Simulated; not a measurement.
# Sr6Ge4N4, a composed functional: a self-consistent calculation at fixed positions

Program: an electronic-structure code (development build), plane waves with its own PAW datasets. The cell is strained, with displaced atoms. It was generated, and needn't be a real material.

## Input

Lengths are in Å, energies in eV and positions fractional. Keys for the starting density, mixing and convergence are left out.

```yaml
crystal:
  lattice:
    - [9.002682, -0.087634, 0.043053]
    - [-0.037675, 4.027303, -0.045045]
    - [-3.625222, -0.06776, 8.974682]
  atoms:
    - { symbol: Sr, position: [0.311367, 0.265764, 0.940898] }
    - { symbol: Sr, position: [0.679945, 0.759235, 0.058343] }
    - { symbol: Sr, position: [0.516324, 0.254478, 0.672471] }
    - { symbol: Sr, position: [0.48632, 0.747476, 0.33476] }
    - { symbol: Sr, position: [0.10999, 0.26873, 0.352888] }
    - { symbol: Sr, position: [0.879677, 0.761609, 0.650364] }
    - { symbol: Ge, position: [0.756519, 0.256019, 0.344898] }
    - { symbol: Ge, position: [0.241548, 0.764588, 0.644207] }
    - { symbol: Ge, position: [0.910311, 0.246976, 0.943474] }
    - { symbol: Ge, position: [0.085435, 0.756476, 0.051673] }
    - { symbol: "N", position: [0.67855, 0.239457, 0.509321] }
    - { symbol: "N", position: [0.325076, 0.734713, 0.48796] }
    - { symbol: "N", position: [0.576807, 0.229286, 0.179927] }
    - { symbol: "N", position: [0.420365, 0.770081, 0.824408] }
kpoints:
  mp_grid: { grid: [2, 5, 2], shift: [0.0, 0.0, 0.5] }
magnetization:
  spin_polarized: false
scf:
  occupations: { method: fermi_dirac }
  lower_state_search: "off"
hamiltonian:
  pseudopotentials: { kind: paw }
  xc: { exchange: { b88: 0.22, pbe: 0.78 }, correlation: pbe }
basis:
  ecutwfc: 420
```

## Result

- Free energy: -40017.4312 eV per cell, -2858.3879 eV per atom (its zero depends on the PAW datasets)
- Energy extrapolated to zero smearing: -40017.3896 eV per cell
- Valence electrons: 136
- k-points at the start of the run: 10
- Spin: not polarised

Electrons near each atom are the smooth valence density's integral over a sphere (radii in Å: Sr 1.40, Ge 1.40, N 1.02). The spheres may overlap, only waves up to 11 Å⁻¹ are summed, and the values aren't ionic charges.

| Atom | Electrons |
|---|---|
| Sr 1 | 8.07 |
| Sr 2 | 8.09 |
| Sr 3 | 8.12 |
| Sr 4 | 8.14 |
| Sr 5 | 8.05 |
| Sr 6 | 8.03 |
| Ge 7 | 13.54 |
| Ge 8 | 13.43 |
| Ge 9 | 12.92 |
| Ge 10 | 12.91 |
| N 11 | 4.74 |
| N 12 | 4.76 |
| N 13 | 4.84 |
| N 14 | 4.78 |

Long-wave Fourier components of the smooth valence density, as its integral over the cell times exp(-iG·r), in electrons:

| h k l | d, Å | Re | Im |
|---|---|---|---|
| 0 0 1 | 8.990 | 1.35 | 0.05 |
| 1 0 0 | 8.361 | -0.48 | 0.67 |
| 1 0 -1 | 7.710 | 0.02 | 0.18 |
| 1 0 1 | 5.232 | 29.0 | 0.67 |
| 1 0 -2 | 4.763 | 23.7 | -2.25 |
| 0 0 2 | 4.495 | 13.5 | 0.82 |
| 2 0 -1 | 4.478 | 38.2 | 0.48 |
| 2 0 0 | 4.181 | -6.97 | -0.35 |
| 0 1 0 | 4.026 | 1.46 | -0.02 |
| 2 0 -2 | 3.855 | 11.4 | -1.46 |
| 0 1 -1 | 3.706 | 12.5 | -2.02 |
| 1 -1 0 | 3.665 | -27.0 | 0.93 |
| 0 1 1 | 3.644 | -10.6 | 1.08 |
| 1 1 0 | 3.591 | 26.6 | 0.30 |

This state isn't known to be the ground state.
